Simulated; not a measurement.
# Cs4Sn2As4, HSE06: a self-consistent calculation at fixed positions

Program: an electronic-structure code (development build), plane waves with its own PAW datasets. The cell matches entry 1008524 of the Crystallography Open Database, at 0.986 times its volume per atom.

## Input

Lengths are in Å, energies in eV and positions fractional. Keys for the starting density, mixing and convergence are left out.

```yaml
crystal:
  lattice:
    - [0.0, 0.0, 6.921429]
    - [7.295224, -3.848944, 3.460715]
    - [7.295224, 3.848944, -3.460715]
  atoms:
    - { symbol: Cs, position: [0.34, 0.0129, 0.6929] }
    - { symbol: Cs, position: [0.66, 0.9871, 0.3071] }
    - { symbol: Cs, position: [0.16, 0.6929, 0.0129] }
    - { symbol: Cs, position: [0.84, 0.3071, 0.9871] }
    - { symbol: Sn, position: [0.25, 0.5, 0.5] }
    - { symbol: Sn, position: [0.75, 0.5, 0.5] }
    - { symbol: As, position: [0.3252, 0.773, 0.4234] }
    - { symbol: As, position: [0.6748, 0.227, 0.5766] }
    - { symbol: As, position: [0.1748, 0.4234, 0.773] }
    - { symbol: As, position: [0.8252, 0.5766, 0.227] }
kpoints:
  mp_grid: { grid: [2, 2, 2], shift: [0, 0, 0] }
magnetization:
  spin_polarized: false
scf:
  occupations: { method: gaussian, width: 0.01 }
hamiltonian:
  pseudopotentials: { kind: paw }
  xc: hse06
basis:
  ecutwfc: 420
```

## Result

The hybrid ran on the mesh above. Its free energy and density were then corrected to a 4×3×3 mesh, by adding the change that a PBE run showed between the two meshes.

- Free energy: -54193.5632 eV per cell, -5419.3563 eV per atom (its zero depends on the PAW datasets)
- Valence electrons: 124
- k-points at the start of the run: 5
- Spin: not polarised

Electrons near each atom are the smooth valence density's integral over a sphere (radii in Å: Cs 1.40, Sn 1.40, As 1.40). The spheres may overlap, only waves up to 11 Å⁻¹ are summed, and the values aren't ionic charges.

| Atom | Electrons |
|---|---|
| Cs 1 | 6.69 |
| Cs 2 | 6.69 |
| Cs 3 | 6.69 |
| Cs 4 | 6.69 |
| Sn 5 | 12.33 |
| Sn 6 | 12.33 |
| As 7 | 14.07 |
| As 8 | 14.07 |
| As 9 | 14.07 |
| As 10 | 14.07 |

Long-wave Fourier components of the smooth valence density, as its integral over the cell times exp(-iG·r), in electrons:

| h k l | d, Å | Re | Im |
|---|---|---|---|
| 0 1 1 | 7.295 | 35.7 | 0.00 |
| 0 0 1 | 6.808 | -36.2 | 0.00 |
| 0 1 0 | 6.808 | -36.2 | 0.00 |
| 1 1 1 | 4.206 | -24.9 | 0.00 |
| 1 -1 -1 | 4.206 | 24.9 | 0.00 |
| 1 0 -2 | 4.206 | -24.9 | 0.00 |
| 1 2 0 | 4.206 | 24.9 | 0.00 |
| 0 1 2 | 4.112 | -23.4 | 0.00 |
| 0 2 1 | 4.112 | -23.4 | 0.00 |
| 0 1 -1 | 3.849 | -15.4 | 0.00 |
| 0 2 2 | 3.648 | -30.7 | 0.00 |
| 2 1 -1 | 3.461 | 42.0 | 0.00 |
| 0 0 2 | 3.404 | 10.9 | 0.00 |
| 0 2 0 | 3.404 | 10.9 | 0.00 |

This state isn't known to be the ground state.
